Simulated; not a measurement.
# Fe2, r2SCAN: a self-consistent calculation at fixed positions

Program: an electronic-structure code (development build), plane waves with its own PAW datasets. The system is an isolated atom, molecule or cluster in a periodic box.

## Input

Lengths are in Å, energies in eV and positions fractional. Keys for the starting density, mixing and convergence are left out.

```yaml
crystal:
  lattice:
    - [9.144133, 0.0, 0.0]
    - [0.0, 14.406848, 0.0]
    - [0.0, 0.0, 11.1541]
  atoms:
    - { symbol: Fe, position: [0.64551, 0.204676, 0.457955] }
    - { symbol: Fe, position: [0.714986, 0.383263, 0.492092] }
kpoints:
  mp_grid: { grid: [1, 1, 1], shift: [0.0, 0.0, 0.0] }
magnetization:
  spin_polarized: false
scf:
  occupations: { method: fermi_dirac, width: 0.1338 }
  lower_state_search: "off"
hamiltonian:
  pseudopotentials: { kind: paw }
  xc: r2scan
basis:
  ecutwfc: 500
```

## Result

- Free energy: -8957.3317 eV per cell, -4478.6658 eV per atom (its zero depends on the PAW datasets)
- Energy extrapolated to zero smearing: -8956.7758 eV per cell
- Valence electrons: 32
- k-points at the start of the run: 1
- Spin: not polarised

Electrons near each atom are the smooth valence density's integral over a sphere (radii in Å: Fe 1.40). The spheres may overlap, only waves up to 11 Å⁻¹ are summed, and the values aren't ionic charges.

| Atom | Electrons |
|---|---|
| Fe 1 | 14.88 |
| Fe 2 | 14.88 |

Long-wave Fourier components of the smooth valence density, as its integral over the cell times exp(-iG·r), in electrons:

| h k l | d, Å | Re | Im |
|---|---|---|---|
| 0 1 0 | 14.407 | -7.30 | -25.7 |
| 0 0 1 | 11.154 | -30.4 | -4.81 |
| 1 0 0 | 9.144 | -12.7 | 27.0 |
| 0 1 1 | 8.820 | 2.87 | 23.9 |
| 0 1 -1 | 8.820 | 11.5 | 24.9 |
| 1 1 0 | 7.720 | 21.3 | 3.49 |
| 1 -1 0 | 7.720 | -21.4 | -18.5 |
| 0 2 0 | 7.203 | -11.4 | 7.03 |
| 1 0 1 | 7.072 | 15.8 | -23.3 |
| 1 0 -1 | 7.072 | 8.18 | -28.3 |
| 1 1 1 | 6.348 | -17.8 | -5.88 |
| 1 1 -1 | 6.348 | -23.0 | -0.12 |
| 1 -1 1 | 6.348 | 18.3 | 21.7 |
| 1 -1 -1 | 6.348 | 22.3 | 13.9 |

This state isn't known to be the ground state.
